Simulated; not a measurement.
# MgH, a composed functional: a self-consistent calculation at fixed positions

Program: an electronic-structure code (development build), plane waves with its own PAW datasets. The system is an isolated atom, molecule or cluster in a periodic box.

## Input

Lengths are in Å, energies in eV and positions fractional. Keys for the starting density, mixing and convergence are left out.

```yaml
crystal:
  lattice:
    - [10.37039, 0.0, 0.0]
    - [0.0, 10.37039, 0.0]
    - [0.0, 0.0, 10.37039]
  atoms:
    - { symbol: Mg, position: [0.5, 0.5, 0.430234552], spin: 0.5 }
    - { symbol: H, position: [0.5, 0.5, 0.569765448], spin: 0.5 }
kpoints:
  mp_grid: { grid: [1, 1, 1], shift: [0, 0, 0] }
magnetization:
  spin_polarized: true
scf:
  occupations: { method: gaussian, width: 0.0207 }
hamiltonian:
  pseudopotentials: { kind: paw }
  xc: { exchange: pbesol, correlation: pbesol, exx: { coeff: 0.139 } }
basis:
  ecutwfc: 420
```

## Result

- Free energy: -1926.8434 eV per cell, -963.4217 eV per atom (its zero depends on the PAW datasets)
- Valence electrons: 11
- k-points at the start of the run: 1
- Spin: collinear
- Total spin moment of the cell: about 1.0 μB

Electrons near each atom are the smooth valence density's integral over a sphere (radii in Å: Mg 1.40, H 0.66). The spheres may overlap, only waves up to 11 Å⁻¹ are summed, and the values aren't ionic charges. The spin moments are the program's own, from other spheres that don't overlap.

| Atom | Electrons | Spin moment, μB |
|---|---|---|
| Mg 1 | 9.03 | 0.02 |
| H 2 | 0.71 | 0.08 |

Long-wave Fourier components of the smooth valence density, as its integral over the cell times exp(-iG·r), in electrons:

| h k l | d, Å | Re | Im |
|---|---|---|---|
| 0 0 1 | 10.370 | -9.40 | -3.51 |
| 0 1 0 | 10.370 | -10.6 | 0.00 |
| 1 0 0 | 10.370 | -10.6 | 0.00 |
| 0 1 1 | 7.333 | 9.11 | 3.37 |
| 0 1 -1 | 7.333 | 9.11 | -3.37 |
| 1 0 1 | 7.333 | 9.11 | 3.37 |
| 1 0 -1 | 7.333 | 9.11 | -3.37 |
| 1 1 0 | 7.333 | 10.2 | 0.00 |
| 1 -1 0 | 7.333 | 10.2 | 0.00 |
| 1 1 1 | 5.987 | -8.84 | -3.26 |
| 1 1 -1 | 5.987 | -8.84 | 3.26 |
| 1 -1 1 | 5.987 | -8.84 | -3.26 |
| 1 -1 -1 | 5.987 | -8.84 | 3.26 |
| 0 0 2 | 5.185 | 5.84 | 5.53 |

This state isn't known to be the ground state.
